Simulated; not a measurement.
# CsSbF6, a composed functional: a self-consistent calculation at fixed positions

Program: an electronic-structure code (development build), plane waves with its own PAW datasets. The cell is a known structure type with other elements put in, at an estimated volume, with no exact symmetry. It was generated, and needn't be a real material.

## Input

Lengths are in Å, energies in eV and positions fractional. Keys for the starting density, mixing and convergence are left out.

```yaml
crystal:
  lattice:
    - [4.00429548, 2.34092426, 2.7030019]
    - [-4.15406605, 2.3951789, 2.8729932]
    - [-0.02789931, -4.59317523, 2.66956826]
  atoms:
    - { symbol: Cs, position: [0.515324, 0.517423, 0.50684] }
    - { symbol: Sb, position: [0.012226, 0.019565, 0.990721] }
    - { symbol: F, position: [0.175202, 0.285924, 0.912089] }
    - { symbol: F, position: [0.917575, 0.205921, 0.323775] }
    - { symbol: F, position: [0.294445, 0.901433, 0.200384] }
    - { symbol: F, position: [0.780832, 0.73447, 0.107882] }
    - { symbol: F, position: [0.076362, 0.801085, 0.724075] }
    - { symbol: F, position: [0.733312, 0.097105, 0.82764] }
kpoints:
  mp_grid: { grid: [4, 3, 4], shift: [0.0, 0.5, 0.0] }
magnetization:
  spin_polarized: false
scf:
  occupations: { method: fermi_dirac, width: 0.0173 }
  lower_state_search: "off"
hamiltonian:
  pseudopotentials: { kind: paw }
  xc:
    exchange: { pbe: { weight: 1.0, kappa: 0.975, mu: 0.2468 } }
    correlation: { pbe: { weight: 1.0, beta: 0.0616 } }
basis:
  ecutwfc: 420
```

## Result

- Free energy: -17091.3931 eV per cell, -2136.4241 eV per atom (its zero depends on the PAW datasets)
- Energy extrapolated to zero smearing: -17091.3931 eV per cell
- Valence electrons: 66
- k-points at the start of the run: 26
- Spin: not polarised

Electrons near each atom are the smooth valence density's integral over a sphere (radii in Å: Cs 1.40, Sb 1.40, F 0.96). The spheres may overlap, only waves up to 11 Å⁻¹ are summed, and the values aren't ionic charges.

| Atom | Electrons |
|---|---|
| Cs 1 | 6.69 |
| Sb 2 | 14.51 |
| F 3 | 6.82 |
| F 4 | 6.66 |
| F 5 | 6.69 |
| F 6 | 6.67 |
| F 7 | 6.76 |
| F 8 | 6.84 |

Long-wave Fourier components of the smooth valence density, as its integral over the cell times exp(-iG·r), in electrons:

| h k l | d, Å | Re | Im |
|---|---|---|---|
| 0 1 0 | 5.514 | 18.2 | -0.61 |
| 1 0 0 | 5.283 | 19.0 | 0.80 |
| 0 0 1 | 5.228 | 17.5 | 0.27 |
| 1 -1 0 | 4.076 | 14.5 | 3.45 |
| 0 1 -1 | 4.053 | 13.7 | -0.99 |
| 1 0 -1 | 4.010 | 12.9 | -3.71 |
| 1 1 0 | 3.598 | 15.2 | -4.08 |
| 0 1 1 | 3.579 | 17.2 | -0.66 |
| 1 0 1 | 3.478 | 13.8 | 1.71 |
| 1 1 -1 | 3.244 | 11.5 | -2.41 |
| 1 -1 -1 | 3.242 | 10.8 | 0.70 |
| 1 -1 1 | 3.188 | 11.5 | 2.38 |
| 0 2 0 | 2.757 | -4.65 | -0.83 |
| 1 1 1 | 2.745 | -17.8 | 2.01 |

This state isn't known to be the ground state.
